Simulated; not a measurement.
# ErS2Rb, r2SCAN: a self-consistent calculation at fixed positions

Program: an electronic-structure code (development build), plane waves with its own PAW datasets. The cell matches entry 4030787 of the Crystallography Open Database, at 1.014 times its volume per atom.

## Input

Lengths are in Å, energies in eV and positions fractional. Keys for the starting density, mixing and convergence are left out.

```yaml
crystal:
  lattice:
    - [4.045429, 0.0, 0.0]
    - [-2.022715, 3.503446, 0.0]
    - [0.0, -2.335627, 7.63735]
  atoms:
    - { symbol: Er, position: [0.5, 0.0, 0.5] }
    - { symbol: S, position: [0.2311, 0.4622, 0.6933] }
    - { symbol: S, position: [0.7689, 0.5378, 0.3067] }
    - { symbol: Rb, position: [0.0, 0.0, 0.0] }
kpoints:
  mp_grid: { grid: [5, 5, 3], shift: [0.0, 0.0, 0.0] }
magnetization:
  spin_polarized: false
scf:
  occupations: { method: fermi_dirac, width: 0.0604 }
  lower_state_search: standard
hamiltonian:
  pseudopotentials: { kind: paw }
  xc: r2scan
basis:
  ecutwfc: 500
```

## Result

- Free energy: -17193.9446 eV per cell, -4298.4862 eV per atom (its zero depends on the PAW datasets)
- Energy extrapolated to zero smearing: -17193.8486 eV per cell
- Valence electrons: 43
- k-points at the start of the run: 24
- Spin: not polarised

Electrons near each atom are the smooth valence density's integral over a sphere (radii in Å: Er 1.40, S 1.32, Rb 1.40). The spheres may overlap, only waves up to 11 Å⁻¹ are summed, and the values aren't ionic charges.

| Atom | Electrons |
|---|---|
| Er 1 | 19.86 |
| S 2 | 5.37 |
| S 3 | 5.37 |
| Rb 4 | 7.49 |

Long-wave Fourier components of the smooth valence density, as its integral over the cell times exp(-iG·r), in electrons:

| h k l | d, Å | Re | Im |
|---|---|---|---|
| 0 0 1 | 7.637 | -16.3 | 0.00 |
| 0 0 2 | 3.819 | 16.1 | 0.00 |
| 1 0 0 | 3.463 | -9.95 | 0.00 |
| 0 1 -1 | 3.463 | -9.94 | 0.00 |
| 1 -1 0 | 3.463 | -9.95 | 0.00 |
| 0 1 0 | 3.350 | 14.0 | 0.00 |
| 1 0 -1 | 3.350 | 14.0 | 0.00 |
| 1 -1 1 | 3.350 | 14.0 | 0.00 |
| 0 1 -2 | 2.989 | 23.4 | 0.00 |
| 1 0 1 | 2.989 | 23.4 | 0.00 |
| 1 -1 -1 | 2.989 | 23.4 | 0.00 |
| 1 0 -2 | 2.783 | -7.40 | 0.00 |
| 0 1 1 | 2.783 | -7.41 | 0.00 |
| 1 -1 2 | 2.783 | -7.40 | 0.00 |

This state isn't known to be the ground state.
